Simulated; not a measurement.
# CoCrP2In7, PBE with spin-orbit coupling: a self-consistent calculation at fixed positions

Program: an electronic-structure code (development build), plane waves with its own PAW datasets. The cell is a known structure type with other elements put in, at an estimated volume. It was generated, and needn't be a real material.

## Input

Lengths are in Å, energies in eV and positions fractional. Keys for the starting density, mixing and convergence are left out.

```yaml
crystal:
  lattice:
    - [4.295276, 4.775191, 0.0]
    - [4.295276, -4.775191, 0.0]
    - [0.889909, 0.0, -6.694542]
  atoms:
    - { symbol: Co, position: [0.89716, 0.10284, 0.0] }
    - { symbol: Cr, position: [0.48837, 0.51163, 0.5] }
    - { symbol: P, position: [0.94007, 0.66113, 0.5753] }
    - { symbol: P, position: [0.33887, 0.05993, 0.4247] }
    - { symbol: In, position: [0.67587, 0.64289, 0.7663] }
    - { symbol: In, position: [0.35711, 0.32413, 0.2337] }
    - { symbol: In, position: [0.84387, 0.52393, 0.3352] }
    - { symbol: In, position: [0.47607, 0.15613, 0.6648] }
    - { symbol: In, position: [0.17438, 0.54942, 0.7166] }
    - { symbol: In, position: [0.45058, 0.82562, 0.2834] }
    - { symbol: In, position: [0.0073, 0.9927, 0.5] }
kpoints:
  mp_grid: { grid: [3, 3, 3], shift: [0.0, 0.0, 0.0] }
magnetization:
  noncollinear: true
  spin_orbit: true
scf:
  occupations: { method: fermi_dirac }
hamiltonian:
  pseudopotentials: { kind: paw_fr }
  xc: pbe
basis:
  ecutwfc: 420
```

## Result

- Free energy: -49187.5240 eV per cell, -4471.5931 eV per atom (its zero depends on the PAW datasets)
- Energy extrapolated to zero smearing: -49187.2772 eV per cell
- Valence electrons: 132
- k-points at the start of the run: 10
- Spin: spinor wavefunctions, with every site's spin moment under 0.01 μB

Electrons near each atom are the smooth valence density's integral over a sphere (radii in Å: Co 1.39, Cr 1.40, P 1.39, In 1.40). The spheres may overlap, only waves up to 11 Å⁻¹ are summed, and the values aren't ionic charges.

| Atom | Electrons |
|---|---|
| Co 1 | 15.80 |
| Cr 2 | 14.03 |
| P 3 | 6.51 |
| P 4 | 6.51 |
| In 5 | 11.91 |
| In 6 | 11.91 |
| In 7 | 11.89 |
| In 8 | 11.89 |
| In 9 | 11.92 |
| In 10 | 11.92 |
| In 11 | 12.02 |

Long-wave Fourier components of the smooth valence density, as its integral over the cell times exp(-iG·r), in electrons:

| h k l | d, Å | Re | Im |
|---|---|---|---|
| 0 0 1 | 6.694 | -29.7 | 0.00 |
| 0 1 0 | 6.356 | -9.78 | -1.67 |
| 1 0 0 | 6.356 | -9.78 | 1.67 |
| 1 0 1 | 4.854 | 10.1 | 15.5 |
| 0 1 1 | 4.854 | 10.1 | -15.5 |
| 1 -1 0 | 4.775 | 21.7 | 0.42 |
| 0 1 -1 | 4.398 | 18.5 | -6.32 |
| 1 0 -1 | 4.398 | 18.5 | 6.32 |
| 1 1 0 | 4.258 | 6.44 | 0.00 |
| 1 -1 1 | 3.888 | -6.64 | 22.9 |
| 1 -1 -1 | 3.888 | -6.64 | 22.9 |
| 1 1 1 | 3.828 | -10.2 | 0.00 |
| 1 1 -1 | 3.396 | 16.5 | 0.00 |
| 0 0 2 | 3.347 | -4.71 | 0.00 |

A later search on this cell and these settings reached a state 87 meV per atom lower, so the state above isn't the ground state.
